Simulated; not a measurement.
# Ni8U2Sn2, r2SCAN: a self-consistent calculation at fixed positions

Program: an electronic-structure code (development build), plane waves with its own PAW datasets. The cell matches entry 1523276 of the Crystallography Open Database, at 1.040 times its volume per atom.

## Input

Lengths are in Å, energies in eV and positions fractional. Keys for the starting density, mixing and convergence are left out.

```yaml
crystal:
  lattice:
    - [3.53788508, 3.53788508, 7.07577016]
    - [-3.53788508, 3.53788508, 0.0]
    - [3.53788508, 3.53788508, 0.0]
  atoms:
    - { symbol: Ni, position: [0.125, 0.5, 0.625] }
    - { symbol: Ni, position: [0.625, 0.0, 0.625] }
    - { symbol: Ni, position: [0.375, 0.75, 0.625] }
    - { symbol: Ni, position: [0.875, 0.25, 0.625] }
    - { symbol: Ni, position: [0.125, 0.5, 0.125] }
    - { symbol: Ni, position: [0.625, 0.0, 0.125] }
    - { symbol: Ni, position: [0.375, 0.25, 0.625] }
    - { symbol: Ni, position: [0.875, 0.75, 0.625] }
    - { symbol: U, position: [0.0, 0.0, 0.0] }
    - { symbol: U, position: [0.5, 0.5, 0.0] }
    - { symbol: Sn, position: [0.25, 0.0, 0.25] }
    - { symbol: Sn, position: [0.75, 0.5, 0.25] }
kpoints:
  mp_grid: { grid: [3, 4, 5], shift: [0.5, 0.5, 0.0] }
magnetization:
  spin_polarized: true
scf:
  occupations: { method: fermi_dirac }
hamiltonian:
  pseudopotentials: { kind: paw }
  xc: r2scan
basis:
  ecutwfc: 500
```

## Result

- Free energy: -87040.5778 eV per cell, -7253.3815 eV per atom (its zero depends on the PAW datasets)
- Energy extrapolated to zero smearing: -87040.3956 eV per cell
- Valence electrons: 200
- k-points at the start of the run: 16
- Spin: collinear
- Total spin moment of the cell: about 4.7 μB

Electrons near each atom are the smooth valence density's integral over a sphere (radii in Å: Ni 1.38, U 1.40, Sn 1.40). The spheres may overlap, only waves up to 11 Å⁻¹ are summed, and the values aren't ionic charges. The spin moments are the program's own, from other spheres that don't overlap.

| Atom | Electrons | Spin moment, μB |
|---|---|---|
| Ni 1 | 17.85 | 0.16 |
| Ni 2 | 17.85 | 0.16 |
| Ni 3 | 17.85 | 0.12 |
| Ni 4 | 17.85 | 0.12 |
| Ni 5 | 17.85 | 0.16 |
| Ni 6 | 17.85 | 0.16 |
| Ni 7 | 17.85 | 0.12 |
| Ni 8 | 17.85 | 0.12 |
| U 9 | 10.87 | 1.67 |
| U 10 | 10.87 | 1.67 |
| Sn 11 | 12.27 | 0.03 |
| Sn 12 | 12.27 | 0.03 |

Long-wave Fourier components of the smooth valence density, as the integral over the cell of the density times exp(-iG·r), in electrons:

| h k l | d, Å | Re | Im |
|---|---|---|---|
| 0 0 1 | 4.085 | -27.1 | 23.2 |
| 2 0 1 | 4.085 | -27.1 | -23.2 |
| 1 1 0 | 4.085 | -27.1 | 23.2 |
| 1 -1 0 | 4.085 | -27.1 | 23.2 |
| 1 -1 1 | 3.538 | -4.70 | 0.00 |
| 1 1 1 | 3.538 | -4.70 | 0.00 |
| 2 0 0 | 3.538 | -4.68 | 0.01 |
| 2 0 2 | 2.502 | 21.2 | 0.00 |
| 3 1 1 | 2.502 | 21.2 | 0.01 |
| 3 -1 1 | 2.502 | 21.2 | 0.01 |
| 0 2 0 | 2.502 | 21.2 | 0.00 |
| 1 1 -1 | 2.502 | 21.2 | 0.01 |
| 1 -1 -1 | 2.502 | 21.2 | 0.01 |
| 3 -1 2 | 2.133 | 36.1 | -42.6 |

This state isn't known to be the ground state. An open f shell has many self-consistent states, and a run often ends in a higher one.
